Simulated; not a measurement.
# P8Pb6, r2SCAN: a self-consistent calculation at fixed positions

Program: an electronic-structure code (development build), plane waves with its own PAW datasets. The cell is a known structure type with other elements put in, at an estimated volume. It was generated, and needn't be a real material.

## Input

Lengths are in Å, energies in eV and positions fractional. Keys for the starting density, mixing and convergence are left out.

```yaml
crystal:
  lattice:
    - [-4.376581, 4.376581, 4.376581]
    - [4.376581, -4.376581, 4.376581]
    - [4.376581, 4.376581, -4.376581]
  atoms:
    - { symbol: P, position: [0.166, 0.166, 0.166] }
    - { symbol: P, position: [0.834, 0.5, 0.0] }
    - { symbol: P, position: [0.5, 0.0, 0.334] }
    - { symbol: P, position: [0.0, 0.834, 0.5] }
    - { symbol: P, position: [0.334, 0.5, 0.0] }
    - { symbol: P, position: [0.666, 0.666, 0.666] }
    - { symbol: P, position: [0.0, 0.334, 0.5] }
    - { symbol: P, position: [0.5, 0.0, 0.834] }
    - { symbol: Pb, position: [0.25, 0.625, 0.375] }
    - { symbol: Pb, position: [0.375, 0.25, 0.625] }
    - { symbol: Pb, position: [0.75, 0.875, 0.125] }
    - { symbol: Pb, position: [0.125, 0.75, 0.875] }
    - { symbol: Pb, position: [0.625, 0.375, 0.25] }
    - { symbol: Pb, position: [0.875, 0.125, 0.75] }
kpoints:
  mp_grid: { grid: [3, 3, 3], shift: [0.5, 0.5, 0.5] }
magnetization:
  spin_polarized: false
scf:
  occupations: { method: fermi_dirac }
  lower_state_search: "off"
hamiltonian:
  pseudopotentials: { kind: paw }
  xc: r2scan
basis:
  ecutwfc: 500
```

## Result

- Free energy: -77590.8224 eV per cell, -5542.2016 eV per atom (its zero depends on the PAW datasets)
- Energy extrapolated to zero smearing: -77590.6090 eV per cell
- Valence electrons: 124
- k-points at the start of the run: 4
- Spin: not polarised

Electrons near each atom are the smooth valence density's integral over a sphere (radii in Å: P 1.39, Pb 1.40). The spheres may overlap, only waves up to 11 Å⁻¹ are summed, and the values aren't ionic charges.

| Atom | Electrons |
|---|---|
| P 1 | 4.13 |
| P 2 | 4.13 |
| P 3 | 4.13 |
| P 4 | 4.13 |
| P 5 | 4.13 |
| P 6 | 4.13 |
| P 7 | 4.13 |
| P 8 | 4.13 |
| Pb 9 | 11.91 |
| Pb 10 | 11.91 |
| Pb 11 | 11.91 |
| Pb 12 | 11.91 |
| Pb 13 | 11.91 |
| Pb 14 | 11.91 |

Long-wave Fourier components of the smooth valence density, as its integral over the cell times exp(-iG·r), in electrons:

| h k l | d, Å | Re | Im |
|---|---|---|---|
| 0 1 1 | 3.574 | 10.3 | 20.6 |
| 0 1 -2 | 3.574 | 10.3 | 20.6 |
| 0 2 -1 | 3.574 | -10.3 | 20.6 |
| 1 0 1 | 3.574 | 10.3 | 20.6 |
| 1 0 -2 | 3.574 | -10.3 | -20.6 |
| 1 1 0 | 3.574 | 10.3 | 20.6 |
| 1 1 -2 | 3.574 | -10.3 | -20.6 |
| 1 -2 0 | 3.574 | 10.3 | 20.6 |
| 1 -2 1 | 3.574 | -10.3 | -20.6 |
| 2 0 -1 | 3.574 | 10.3 | -20.6 |
| 2 -1 0 | 3.574 | -10.3 | 20.6 |
| 2 -1 -1 | 3.574 | -10.3 | 20.6 |
| 0 0 2 | 3.095 | -11.6 | 0.00 |
| 0 2 0 | 3.095 | -11.6 | 0.00 |

This state isn't known to be the ground state.
